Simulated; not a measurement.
# YBa2Cu4O8, r2SCAN: a self-consistent calculation at fixed positions

Program: an electronic-structure code (development build), plane waves with its own PAW datasets. The cell matches entry 1000031 of the Crystallography Open Database, at 1.036 times its volume per atom.

## Input

Lengths are in Å, energies in eV and positions fractional. Keys for the starting density, mixing and convergence are left out.

```yaml
crystal:
  lattice:
    - [-3.885829, 0.0, 0.0]
    - [0.0, -1.9583963, 13.77722788]
    - [0.0, 1.9583963, 13.77722788]
  atoms:
    - { symbol: "Y", position: [0.5, 0.5, 0.5] }
    - { symbol: Ba, position: [0.5, 0.63502, 0.63502] }
    - { symbol: Ba, position: [0.5, 0.36498, 0.36498] }
    - { symbol: Cu, position: [0.0, 0.21296, 0.21296] }
    - { symbol: Cu, position: [0.0, 0.78704, 0.78704] }
    - { symbol: Cu, position: [0.0, 0.06138, 0.06138] }
    - { symbol: Cu, position: [0.0, 0.93862, 0.93862] }
    - { symbol: O, position: [0.0, 0.14562, 0.14562] }
    - { symbol: O, position: [0.0, 0.85438, 0.85438] }
    - { symbol: O, position: [0.5, 0.05253, 0.05253] }
    - { symbol: O, position: [0.5, 0.94747, 0.94747] }
    - { symbol: O, position: [0.0, 0.55214, 0.55214] }
    - { symbol: O, position: [0.0, 0.44786, 0.44786] }
    - { symbol: O, position: [0.0, 0.71822, 0.71822] }
    - { symbol: O, position: [0.0, 0.28178, 0.28178] }
kpoints:
  mp_grid: { grid: [5, 5, 5], shift: [0.0, 0.0, 0.0] }
magnetization:
  spin_polarized: false
scf:
  occupations: { method: tetrahedron }
hamiltonian:
  pseudopotentials: { kind: paw }
  xc: r2scan
basis:
  ecutwfc: 500
```

## Result

- Free energy: -46869.7056 eV per cell, -3124.6470 eV per atom (its zero depends on the PAW datasets)
- Valence electrons: 155
- k-points at the start of the run: 27
- Spin: not polarised

Electrons near each atom are the smooth valence density's integral over a sphere (radii in Å: Y 1.40, Ba 1.40, Cu 1.40, O 0.95). The spheres may overlap, only waves up to 11 Å⁻¹ are summed, and the values aren't ionic charges.

| Atom | Electrons |
|---|---|
| Y 1 | 8.86 |
| Ba 2 | 7.37 |
| Ba 3 | 7.37 |
| Cu 4 | 19.23 |
| Cu 5 | 19.23 |
| Cu 6 | 19.00 |
| Cu 7 | 19.00 |
| O 8 | 5.65 |
| O 9 | 5.65 |
| O 10 | 5.70 |
| O 11 | 5.70 |
| O 12 | 5.70 |
| O 13 | 5.70 |
| O 14 | 5.65 |
| O 15 | 5.65 |

Long-wave Fourier components of the smooth valence density, as its integral over the cell times exp(-iG·r), in electrons:

| h k l | d, Å | Re | Im |
|---|---|---|---|
| 0 1 1 | 13.777 | 6.35 | 0.00 |
| 0 2 2 | 6.889 | 20.0 | 0.00 |
| 0 3 3 | 4.592 | -21.0 | 0.00 |
| 1 0 0 | 3.886 | 67.3 | 0.00 |
| 0 0 1 | 3.878 | 27.6 | 0.00 |
| 0 1 0 | 3.878 | 27.6 | 0.00 |
| 1 1 1 | 3.740 | -22.7 | 0.00 |
| 1 -1 -1 | 3.740 | -22.7 | 0.00 |
| 0 1 2 | 3.603 | -9.86 | 0.00 |
| 0 2 1 | 3.603 | -9.86 | 0.00 |
| 0 4 4 | 3.444 | -37.8 | 0.00 |
| 1 2 2 | 3.385 | 19.4 | 0.00 |
| 1 -2 -2 | 3.385 | 19.4 | 0.00 |
| 0 2 3 | 3.193 | 5.38 | 0.00 |

This state isn't known to be the ground state.
